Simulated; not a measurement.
# O6W2, r2SCAN with spin-orbit coupling: a self-consistent calculation at fixed positions

Program: an electronic-structure code (development build), plane waves with its own PAW datasets. The cell matches entry 1521534 of the Crystallography Open Database, at 1.000 times its volume per atom.

## Input

Lengths are in Å, energies in eV and positions fractional. Keys for the starting density, mixing and convergence are left out.

```yaml
crystal:
  lattice:
    - [5.558, 0.0, 0.0]
    - [0.0, 5.558, 0.0]
    - [0.0, 0.0, 3.745]
  atoms:
    - { symbol: O, position: [0.25, 0.25, 0.478] }
    - { symbol: O, position: [0.75, 0.75, 0.522] }
    - { symbol: W, position: [0.25, 0.25, 0.9271], spin: 1, spin_axis: [0.0, 0.0, 1.0] }
    - { symbol: W, position: [0.75, 0.75, 0.0729], spin: 1, spin_axis: [0.0, 0.0, 1.0] }
    - { symbol: O, position: [0.0, 0.0, 0.0] }
    - { symbol: O, position: [0.5, 0.0, 0.0] }
    - { symbol: O, position: [0.5, 0.5, 0.0] }
    - { symbol: O, position: [0.0, 0.5, 0.0] }
kpoints:
  mp_grid: { grid: [3, 3, 5], shift: [0.0, 0.0, 0.0] }
magnetization:
  noncollinear: true
  spin_orbit: true
scf:
  occupations: { method: fermi_dirac }
hamiltonian:
  pseudopotentials: { kind: paw_fr }
  xc: r2scan
basis:
  ecutwfc: 500
```

## Result

- Free energy: -24158.9429 eV per cell, -3019.8679 eV per atom (its zero depends on the PAW datasets)
- Energy extrapolated to zero smearing: -24158.9387 eV per cell
- Valence electrons: 64
- k-points at the start of the run: 9
- Spin: spinor wavefunctions, with every site's spin moment under 0.01 μB

Electrons near each atom are the smooth valence density's integral over a sphere (radii in Å: O 0.95, W 1.40). The spheres may overlap, only waves up to 11 Å⁻¹ are summed, and the values aren't ionic charges.

| Atom | Electrons |
|---|---|
| O 1 | 5.95 |
| O 2 | 5.95 |
| W 3 | 13.38 |
| W 4 | 13.38 |
| O 5 | 5.73 |
| O 6 | 5.73 |
| O 7 | 5.73 |
| O 8 | 5.73 |

Long-wave Fourier components of the smooth valence density, as its integral over the cell times exp(-iG·r), in electrons:

| h k l | d, Å | Re | Im |
|---|---|---|---|
| 1 1 0 | 3.930 | -27.9 | 0.00 |
| 1 -1 0 | 3.930 | 27.9 | 0.00 |
| 0 0 1 | 3.745 | 25.6 | 0.00 |
| 0 1 1 | 3.106 | 5.29 | 0.00 |
| 0 1 -1 | 3.106 | -5.29 | 0.00 |
| 1 0 1 | 3.106 | 5.29 | 0.00 |
| 1 0 -1 | 3.106 | -5.29 | 0.00 |
| 0 2 0 | 2.779 | -4.38 | 0.00 |
| 2 0 0 | 2.779 | -4.38 | 0.00 |
| 1 1 1 | 2.711 | -2.93 | 0.00 |
| 1 1 -1 | 2.711 | -2.93 | 0.00 |
| 1 -1 1 | 2.711 | 2.93 | 0.00 |
| 1 -1 -1 | 2.711 | 2.93 | 0.00 |
| 0 2 1 | 2.232 | 12.2 | 0.00 |

This state isn't known to be the ground state.
